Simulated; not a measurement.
# Hg2Er2, PBE +U: a self-consistent calculation at fixed positions

Program: an electronic-structure code (development build), plane waves with its own PAW datasets. The cell matches entry 1524575 of the Crystallography Open Database, at 1.041 times its volume per atom.

## Input

Lengths are in Å, energies in eV and positions fractional. Keys for the starting density, mixing and convergence are left out.

```yaml
crystal:
  lattice:
    - [3.69455512, 0.0, 0.0]
    - [0.0, 7.38911025, 0.0]
    - [0.0, 0.0, 3.69455512]
  atoms:
    - { symbol: Hg, position: [0.5, 0.25, 0.5] }
    - { symbol: Hg, position: [0.5, 0.75, 0.5] }
    - { symbol: Er, position: [0.0, 0.0, 0.0], spin: 3.0 }
    - { symbol: Er, position: [0.0, 0.5, 0.0], spin: -3.0 }
kpoints:
  mp_grid: { grid: [5, 3, 5], shift: [0.5, 0.0, 0.5] }
magnetization:
  spin_polarized: true
scf:
  occupations: { method: methfessel_paxton, width: 0.0172 }
hamiltonian:
  pseudopotentials: { kind: paw }
  xc: pbe
  hubbard:
    projectors: all-electron-ortho-atomic
    sites: [{ species: Er, l: f, u_eff: 3.94 }]
basis:
  ecutwfc: 420
```

## Result

- Free energy: -51802.3597 eV per cell, -12950.5899 eV per atom (its zero depends on the PAW datasets)
- Energy extrapolated to zero smearing: -51802.3598 eV per cell
- Valence electrons: 84
- k-points at the start of the run: 38 (the crystal's symmetry wasn't imposed)
- Spin: collinear
- Total spin moment of the cell: about -0.1 μB

Electrons near each atom are the smooth valence density's integral over a sphere (radii in Å: Hg 1.40, Er 1.40). The spheres may overlap, only waves up to 11 Å⁻¹ are summed, and the values aren't ionic charges. The spin moments are the program's own, from other spheres that don't overlap.

| Atom | Electrons | Spin moment, μB |
|---|---|---|
| Hg 1 | 18.68 | -0.01 |
| Hg 2 | 18.68 | -0.01 |
| Er 3 | 19.91 | 2.46 |
| Er 4 | 19.90 | -2.50 |

Long-wave Fourier components of the smooth valence density, as its integral over the cell times exp(-iG·r), in electrons:

| h k l | d, Å | Re | Im |
|---|---|---|---|
| 0 2 0 | 3.695 | 3.50 | 0.00 |
| 0 0 1 | 3.695 | 3.52 | 0.00 |
| 1 0 0 | 3.695 | 3.51 | 0.00 |
| 0 2 1 | 2.612 | 48.2 | 0.00 |
| 0 2 -1 | 2.612 | 48.2 | 0.00 |
| 1 2 0 | 2.612 | 48.2 | 0.00 |
| 1 -2 0 | 2.612 | 48.2 | 0.00 |
| 1 0 1 | 2.612 | 48.1 | 0.00 |
| 1 0 -1 | 2.612 | 48.1 | 0.00 |
| 0 3 0 | 2.463 | 0.03 | 0.00 |
| 1 2 1 | 2.133 | 5.22 | 0.00 |
| 1 2 -1 | 2.133 | 5.22 | 0.00 |
| 1 -2 1 | 2.133 | 5.22 | 0.00 |
| 1 -2 -1 | 2.133 | 5.22 | 0.00 |

A later search on this cell and these settings reached a lower state, so the state above isn't the ground state. An open f shell has many self-consistent states, and a run often ends in a higher one.
